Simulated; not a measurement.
# Ce, PBE +U with spin-orbit coupling: a self-consistent calculation at fixed positions

Program: an electronic-structure code (development build), plane waves with its own PAW datasets. The cell is a known structure type with other elements put in, at an estimated volume. It was generated, and needn't be a real material.

## Input

Lengths are in Å, energies in eV and positions fractional. Keys for the starting density, mixing and convergence are left out.

```yaml
crystal:
  lattice:
    - [-1.999397, 1.999397, 1.999397]
    - [1.999397, -1.999397, 1.999397]
    - [1.999397, 1.999397, -1.999397]
  atoms:
    - { symbol: Ce, position: [0.0, 0.0, 0.0], spin: 1, spin_axis: [0.57735, 0.57735, -0.57735] }
kpoints:
  mp_grid: { grid: [6, 6, 6], shift: [0.5, 0.5, 0.5] }
magnetization:
  noncollinear: true
  spin_orbit: true
scf:
  occupations: { method: fermi_dirac, width: 0.0426 }
hamiltonian:
  pseudopotentials: { kind: paw_fr }
  xc: pbe
  hubbard:
    projectors: all-electron-ortho-atomic
    sites: [{ species: Ce, l: f, u_eff: 2.72 }]
basis:
  ecutwfc: 420
```

## Result

- Free energy: -6580.7850 eV per cell, -6580.7850 eV per atom (its zero depends on the PAW datasets)
- Energy extrapolated to zero smearing: -6580.7810 eV per cell
- Valence electrons: 12
- k-points at the start of the run: 28
- Spin: spinor wavefunctions
- Total spin moment of the cell: about (-0.6, -0.6, 0.6) μB

Electrons near each atom are the smooth valence density's integral over a sphere (radii in Å: Ce 1.40). The spheres may overlap, only waves up to 11 Å⁻¹ are summed, and the values aren't ionic charges. The spin moments are the program's own, under a smooth weight round each atom that overlaps its neighbours', so an atom can show some of a neighbour's spin and they needn't add up to the total.

| Atom | Electrons | Spin moment (x, y, z), μB |
|---|---|---|
| Ce 1 | 9.46 | -0.40, -0.40, 0.40 |

Eigenvalues of the Hubbard occupation matrices (spin and orbital together):

- Ce 1 4f: 0.00 0.00 0.00 0.00 0.01 0.01 0.01 0.01 0.01 0.01 0.01 0.01 0.01 0.97

Long-wave Fourier components of the smooth valence density, as its integral over the cell times exp(-iG·r), in electrons:

| h k l | d, Å | Re | Im |
|---|---|---|---|
| 0 0 1 | 2.828 | 4.09 | 0.00 |
| 0 1 0 | 2.828 | 4.09 | 0.00 |
| 0 1 -1 | 2.828 | 4.09 | 0.00 |
| 1 0 0 | 2.828 | 4.09 | 0.00 |
| 1 0 -1 | 2.828 | 4.09 | 0.00 |
| 1 -1 0 | 2.828 | 4.09 | 0.00 |
| 1 1 -1 | 1.999 | 1.56 | 0.00 |
| 1 -1 1 | 1.999 | 1.56 | 0.00 |
| 1 -1 -1 | 1.999 | 1.56 | 0.00 |
| 1 0 -2 | 1.633 | 0.26 | 0.00 |
| 1 -2 0 | 1.633 | 0.27 | 0.00 |
| 2 -1 -1 | 1.633 | 0.27 | 0.00 |
| 0 1 1 | 1.633 | 0.27 | 0.00 |
| 0 1 -2 | 1.633 | 0.26 | 0.00 |

A later search on this cell and these settings reached a state 2.7 meV per atom lower, so the state above isn't the ground state. An open f shell has many self-consistent states, and a run often ends in a higher one.
